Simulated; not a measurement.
# NU, PBE0: a self-consistent calculation at fixed positions

Program: an electronic-structure code (development build), plane waves with its own PAW datasets. The cell is a known structure type with other elements put in, at an estimated volume. It was generated, and needn't be a real material.

## Input

Lengths are in Å, energies in eV and positions fractional. Keys for the starting density, mixing and convergence are left out.

```yaml
crystal:
  lattice:
    - [0.0, 2.445967, 2.445967]
    - [2.445967, 0.0, 2.445967]
    - [2.445967, 2.445967, 0.0]
  atoms:
    - { symbol: "N", position: [0.5, 0.5, 0.5] }
    - { symbol: U, position: [0.0, 0.0, 0.0], spin: 2.0 }
kpoints:
  mp_grid: { grid: [6, 6, 6], shift: [0, 0, 0] }
magnetization:
  spin_polarized: true
scf:
  occupations: { method: gaussian, width: 0.0568 }
hamiltonian:
  pseudopotentials: { kind: paw }
  xc: pbe0
basis:
  ecutwfc: 420
```

## Result

- Free energy: -14472.9669 eV per cell, -7236.4834 eV per atom (its zero depends on the PAW datasets)
- Energy extrapolated to zero smearing: -14472.9666 eV per cell
- Valence electrons: 19
- k-points at the start of the run: 16
- Spin: collinear
- Total spin moment of the cell: about 2.1 μB

Electrons near each atom are the smooth valence density's integral over a sphere (radii in Å: N 1.02, U 1.40). The spheres may overlap, only waves up to 11 Å⁻¹ are summed, and the values aren't ionic charges. The spin moments are the program's own, from other spheres that don't overlap.

| Atom | Electrons | Spin moment, μB |
|---|---|---|
| N 1 | 4.99 | -0.07 |
| U 2 | 11.04 | 1.73 |

Long-wave Fourier components of the smooth valence density, as the integral over the cell of the density times exp(-iG·r), in electrons:

| h k l | d, Å | Re | Im |
|---|---|---|---|
| 0 0 1 | 2.824 | 1.60 | 0.00 |
| 0 1 0 | 2.824 | 1.60 | 0.00 |
| 1 0 0 | 2.824 | 1.60 | 0.00 |
| 1 1 1 | 2.824 | 1.60 | 0.00 |
| 0 1 1 | 2.446 | 6.46 | 0.00 |
| 1 0 1 | 2.446 | 6.44 | 0.00 |
| 1 1 0 | 2.446 | 6.46 | 0.00 |
| 0 1 -1 | 1.730 | 2.45 | 0.00 |
| 1 0 -1 | 1.730 | 2.58 | 0.00 |
| 1 1 2 | 1.730 | 2.45 | 0.00 |
| 1 2 1 | 1.730 | 2.58 | 0.00 |
| 1 -1 0 | 1.730 | 2.45 | 0.00 |
| 2 1 1 | 1.730 | 2.45 | 0.00 |
| 0 1 2 | 1.475 | -0.73 | 0.00 |

A later search on this cell and these settings reached a lower state, so the state above isn't the ground state. An open f shell has many self-consistent states, and a run often ends in a higher one.
